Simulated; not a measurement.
# La2CoAlC, PBE +U with spin-orbit coupling: a self-consistent calculation at fixed positions

Program: an electronic-structure code (development build), plane waves with its own PAW datasets. The cell is a crystal's, with a point defect. It was generated, and needn't be a real material.

## Input

Lengths are in Å, energies in eV and positions fractional. Keys for the starting density, mixing and convergence are left out.

```yaml
crystal:
  lattice:
    - [-2.070492, 2.908304, 4.584119]
    - [4.124242, 0.029192, -0.027345]
    - [2.113163, 2.966403, -4.603567]
  atoms:
    - { symbol: La, position: [0.183121, 0.685617, 0.811469] }
    - { symbol: La, position: [0.814777, 0.321455, 0.180257] }
    - { symbol: Co, position: [0.294823, 0.996198, 0.288984] }
    - { symbol: Al, position: [0.504522, 0.501129, 0.503036] }
    - { symbol: C, position: [0.008244, 0.010278, 0.005905] }
kpoints:
  mp_grid: { grid: [4, 5, 4], shift: [0.0, 0.0, 0.5] }
magnetization:
  noncollinear: true
  spin_orbit: true
scf:
  occupations: { method: fermi_dirac, width: 0.0256 }
hamiltonian:
  pseudopotentials: { kind: paw_fr }
  xc: pbe
  hubbard:
    projectors: all-electron-ortho-atomic
    sites: [{ species: La, l: f, u_eff: 1.17 }]
basis:
  ecutwfc: 420
```

## Result

- Free energy: -18425.1011 eV per cell, -3685.0202 eV per atom (its zero depends on the PAW datasets)
- Energy extrapolated to zero smearing: -18425.0946 eV per cell
- Valence electrons: 46
- k-points at the start of the run: 40
- Spin: spinor wavefunctions, with every site's spin moment under 0.01 μB

Electrons near each atom are the smooth valence density's integral over a sphere (radii in Å: La 1.40, Co 1.39, Al 1.40, C 1.06). The spheres may overlap, only waves up to 11 Å⁻¹ are summed, and the values aren't ionic charges.

| Atom | Electrons |
|---|---|
| La 1 | 8.27 |
| La 2 | 8.27 |
| Co 3 | 17.32 |
| Al 4 | 2.11 |
| C 5 | 3.85 |

Eigenvalues of the Hubbard occupation matrices (spin and orbital together):

- La 1 4f: 0.01 0.01 0.01 0.01 0.01 0.01 0.01 0.01 0.01 0.01 0.02 0.02 0.02 0.02
- La 2 4f: 0.01 0.01 0.01 0.01 0.01 0.01 0.01 0.01 0.01 0.01 0.02 0.02 0.02 0.02

Long-wave Fourier components of the smooth valence density, as its integral over the cell times exp(-iG·r), in electrons:

| h k l | d, Å | Re | Im |
|---|---|---|---|
| 0 0 1 | 4.959 | 3.79 | -14.6 |
| 1 0 0 | 4.931 | 3.26 | -14.6 |
| 1 0 -1 | 4.580 | 10.5 | -0.43 |
| 1 -1 -1 | 3.779 | 11.5 | -0.72 |
| 0 1 0 | 3.742 | 11.2 | 0.26 |
| 0 1 1 | 3.398 | -9.13 | -13.4 |
| 1 -1 0 | 3.353 | -10.1 | -12.9 |
| 1 0 1 | 2.937 | -0.29 | 6.28 |
| 1 -1 -2 | 2.748 | 4.92 | 11.7 |
| 1 0 -2 | 2.716 | -6.83 | 11.9 |
| 2 -1 -1 | 2.714 | 2.96 | -11.0 |
| 1 1 0 | 2.710 | 3.75 | -11.7 |
| 2 0 -1 | 2.702 | -8.02 | -11.2 |
| 0 1 -1 | 2.696 | 3.58 | 11.0 |

This state isn't known to be the ground state.
